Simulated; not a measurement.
# Ru4I4S3, r2SCAN with spin-orbit coupling: a self-consistent calculation at fixed positions

Program: an electronic-structure code (development build), plane waves with its own PAW datasets. The cell is a crystal's, with a point defect. It was generated, and needn't be a real material.

## Input

Lengths are in Å, energies in eV and positions fractional. Keys for the starting density, mixing and convergence are left out.

```yaml
crystal:
  lattice:
    - [8.058812, 0.011738, 0.043589]
    - [0.014083, 10.053786, 0.19711]
    - [0.021331, 0.080398, 3.698783]
  atoms:
    - { symbol: Ru, position: [0.12412, 0.113951, 0.263401] }
    - { symbol: Ru, position: [0.860487, 0.895533, 0.724673] }
    - { symbol: Ru, position: [0.645784, 0.377528, 0.228477] }
    - { symbol: Ru, position: [0.382682, 0.63548, 0.800276] }
    - { symbol: I, position: [0.462477, 0.806874, 0.263726] }
    - { symbol: I, position: [0.527468, 0.165644, 0.652097] }
    - { symbol: I, position: [0.95674, 0.670712, 0.21485] }
    - { symbol: I, position: [0.026758, 0.312591, 0.762835] }
    - { symbol: S, position: [0.18779, 0.960538, 0.739219] }
    - { symbol: S, position: [0.296106, 0.460863, 0.288866] }
    - { symbol: S, position: [0.650642, 0.537199, 0.739747] }
kpoints:
  mp_grid: { grid: [3, 2, 5], shift: [0.0, 0.0, 0.5] }
magnetization:
  noncollinear: true
  spin_orbit: true
scf:
  occupations: { method: fermi_dirac }
hamiltonian:
  pseudopotentials: { kind: paw_fr }
  xc: r2scan
basis:
  ecutwfc: 500
```

## Result

- Free energy: -56310.1702 eV per cell, -5119.1064 eV per atom (its zero depends on the PAW datasets)
- Energy extrapolated to zero smearing: -56309.9123 eV per cell
- Valence electrons: 150
- k-points at the start of the run: 16
- Spin: spinor wavefunctions, with every site's spin moment under 0.01 μB

Electrons near each atom are the smooth valence density's integral over a sphere (radii in Å: Ru 1.40, I 1.40, S 1.32). The spheres may overlap, only waves up to 11 Å⁻¹ are summed, and the values aren't ionic charges.

| Atom | Electrons |
|---|---|
| Ru 1 | 14.78 |
| Ru 2 | 14.48 |
| Ru 3 | 14.75 |
| Ru 4 | 14.97 |
| I 5 | 15.14 |
| I 6 | 15.03 |
| I 7 | 14.98 |
| I 8 | 15.04 |
| S 9 | 5.20 |
| S 10 | 5.08 |
| S 11 | 5.30 |

Long-wave Fourier components of the smooth valence density, as its integral over the cell times exp(-iG·r), in electrons:

| h k l | d, Å | Re | Im |
|---|---|---|---|
| 0 1 0 | 10.047 | -2.96 | 1.89 |
| 1 0 0 | 8.058 | -2.73 | -2.41 |
| 1 1 0 | 6.294 | 9.43 | -9.89 |
| 1 -1 0 | 6.279 | 8.49 | -0.69 |
| 0 2 0 | 5.024 | -18.7 | -2.88 |
| 1 2 0 | 4.268 | -19.6 | 2.84 |
| 1 -2 0 | 4.258 | 24.3 | -3.57 |
| 2 0 0 | 4.029 | 34.3 | -0.20 |
| 2 1 0 | 3.743 | -44.4 | -1.73 |
| 2 -1 0 | 3.736 | 47.6 | -2.23 |
| 0 0 1 | 3.696 | -3.30 | 0.99 |
| 0 1 1 | 3.516 | -2.04 | 13.2 |
| 0 1 -1 | 3.424 | -17.3 | 1.39 |
| 1 0 1 | 3.374 | 3.40 | -0.70 |

A later search on this cell and these settings reached a lower state, so the state above isn't the ground state.
